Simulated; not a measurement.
# Sn2GdCo2, PBE: a self-consistent calculation at fixed positions

Program: an electronic-structure code (development build), plane waves with its own PAW datasets. The cell is a known structure type with other elements put in, at an estimated volume. It was generated, and needn't be a real material.

## Input

Lengths are in Å, energies in eV and positions fractional. Keys for the starting density, mixing and convergence are left out.

```yaml
crystal:
  lattice:
    - [0.0, 4.446835, 0.0]
    - [4.446835, 0.0, 0.0]
    - [2.223417, 2.223417, -5.101107]
  atoms:
    - { symbol: Sn, position: [0.38, 0.38, 0.24] }
    - { symbol: Sn, position: [0.62, 0.62, 0.76] }
    - { symbol: Gd, position: [0.0, 0.0, 0.0], spin: 7.0 }
    - { symbol: Co, position: [0.75, 0.25, 0.5], spin: 3.0 }
    - { symbol: Co, position: [0.25, 0.75, 0.5], spin: 3.0 }
kpoints:
  mp_grid: { grid: [5, 5, 4], shift: [0.0, 0.0, 0.0] }
magnetization:
  spin_polarized: true
scf:
  occupations: { method: fermi_dirac, width: 0.0745 }
hamiltonian:
  pseudopotentials: { kind: paw }
  xc: pbe
basis:
  ecutwfc: 420
```

## Result

- Free energy: -31633.4142 eV per cell, -6326.6828 eV per atom (its zero depends on the PAW datasets)
- Energy extrapolated to zero smearing: -31633.3705 eV per cell
- Valence electrons: 80
- k-points at the start of the run: 33
- Spin: collinear
- Total spin moment of the cell: about 8.6 μB

Electrons near each atom are the smooth valence density's integral over a sphere (radii in Å: Sn 1.40, Gd 1.40, Co 1.39). The spheres may overlap, only waves up to 11 Å⁻¹ are summed, and the values aren't ionic charges. The spin moments are the program's own, from other spheres that don't overlap.

| Atom | Electrons | Spin moment, μB |
|---|---|---|
| Sn 1 | 12.62 | -0.02 |
| Sn 2 | 12.62 | -0.02 |
| Gd 3 | 15.61 | 6.95 |
| Co 4 | 16.55 | 0.88 |
| Co 5 | 16.55 | 0.88 |

Long-wave Fourier components of the smooth valence density, as its integral over the cell times exp(-iG·r), in electrons:

| h k l | d, Å | Re | Im |
|---|---|---|---|
| 0 0 1 | 5.101 | -14.7 | 0.00 |
| 0 1 0 | 4.076 | -1.92 | 0.00 |
| 0 1 1 | 4.076 | -1.92 | 0.00 |
| 1 0 0 | 4.076 | -1.92 | 0.00 |
| 1 0 1 | 4.076 | -1.92 | 0.00 |
| 1 1 1 | 3.144 | 1.90 | 0.00 |
| 1 -1 0 | 3.144 | 1.90 | 0.00 |
| 0 1 2 | 2.701 | 18.8 | 0.00 |
| 0 1 -1 | 2.701 | 18.8 | 0.00 |
| 1 0 2 | 2.701 | 18.8 | 0.00 |
| 1 0 -1 | 2.701 | 18.8 | 0.00 |
| 1 1 0 | 2.677 | 33.9 | 0.00 |
| 1 1 2 | 2.677 | 33.9 | 0.00 |
| 1 -1 1 | 2.677 | 33.9 | 0.00 |

This state isn't known to be the ground state.
